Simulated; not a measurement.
# Rh4Th2, PBE: a self-consistent calculation at fixed positions

Program: an electronic-structure code (development build), plane waves with its own PAW datasets. The cell is a known structure type with other elements put in, at an estimated volume. It was generated, and needn't be a real material.

## Input

Lengths are in Å, energies in eV and positions fractional. Keys for the starting density, mixing and convergence are left out.

```yaml
crystal:
  lattice:
    - [0.0, 3.755351, 3.755351]
    - [3.755351, 0.0, 3.755351]
    - [3.755351, 3.755351, 0.0]
  atoms:
    - { symbol: Rh, position: [0.625, 0.625, 0.625] }
    - { symbol: Rh, position: [0.125, 0.625, 0.625] }
    - { symbol: Rh, position: [0.625, 0.625, 0.125] }
    - { symbol: Rh, position: [0.625, 0.125, 0.625] }
    - { symbol: Th, position: [0.0, 0.0, 0.0] }
    - { symbol: Th, position: [0.25, 0.25, 0.25] }
kpoints:
  mp_grid: { grid: [4, 4, 4], shift: [0.0, 0.0, 0.0] }
magnetization:
  spin_polarized: false
scf:
  occupations: { method: fermi_dirac }
  lower_state_search: "off"
hamiltonian:
  pseudopotentials: { kind: paw }
  xc: pbe
basis:
  ecutwfc: 420
```

## Result

- Free energy: -52083.2635 eV per cell, -8680.5439 eV per atom (its zero depends on the PAW datasets)
- Energy extrapolated to zero smearing: -52083.1804 eV per cell
- Valence electrons: 92
- k-points at the start of the run: 8
- Spin: not polarised

Electrons near each atom are the smooth valence density's integral over a sphere (radii in Å: Rh 1.40, Th 1.40). The spheres may overlap, only waves up to 11 Å⁻¹ are summed, and the values aren't ionic charges.

| Atom | Electrons |
|---|---|
| Rh 1 | 16.53 |
| Rh 2 | 16.53 |
| Rh 3 | 16.53 |
| Rh 4 | 16.53 |
| Th 5 | 8.77 |
| Th 6 | 8.77 |

Long-wave Fourier components of the smooth valence density, as the integral over the cell of the density times exp(-iG·r), in electrons:

| h k l | d, Å | Re | Im |
|---|---|---|---|
| 1 1 1 | 4.336 | -12.3 | -12.3 |
| 0 0 1 | 4.336 | -12.3 | 12.3 |
| 0 1 0 | 4.336 | -12.3 | 12.3 |
| 1 0 0 | 4.336 | -12.3 | 12.3 |
| 1 1 2 | 2.655 | 5.64 | 0.00 |
| 1 -1 0 | 2.655 | 5.64 | 0.00 |
| 0 1 -1 | 2.655 | 5.64 | 0.00 |
| 1 0 -1 | 2.655 | 5.64 | 0.00 |
| 1 2 1 | 2.655 | 5.64 | 0.00 |
| 2 1 1 | 2.655 | 5.64 | 0.00 |
| 0 2 1 | 2.265 | 13.0 | 13.0 |
| 1 2 0 | 2.265 | 13.0 | 13.0 |
| 1 2 2 | 2.265 | 13.0 | -13.0 |
| 1 -1 1 | 2.265 | 13.0 | -13.0 |

This state isn't known to be the ground state.
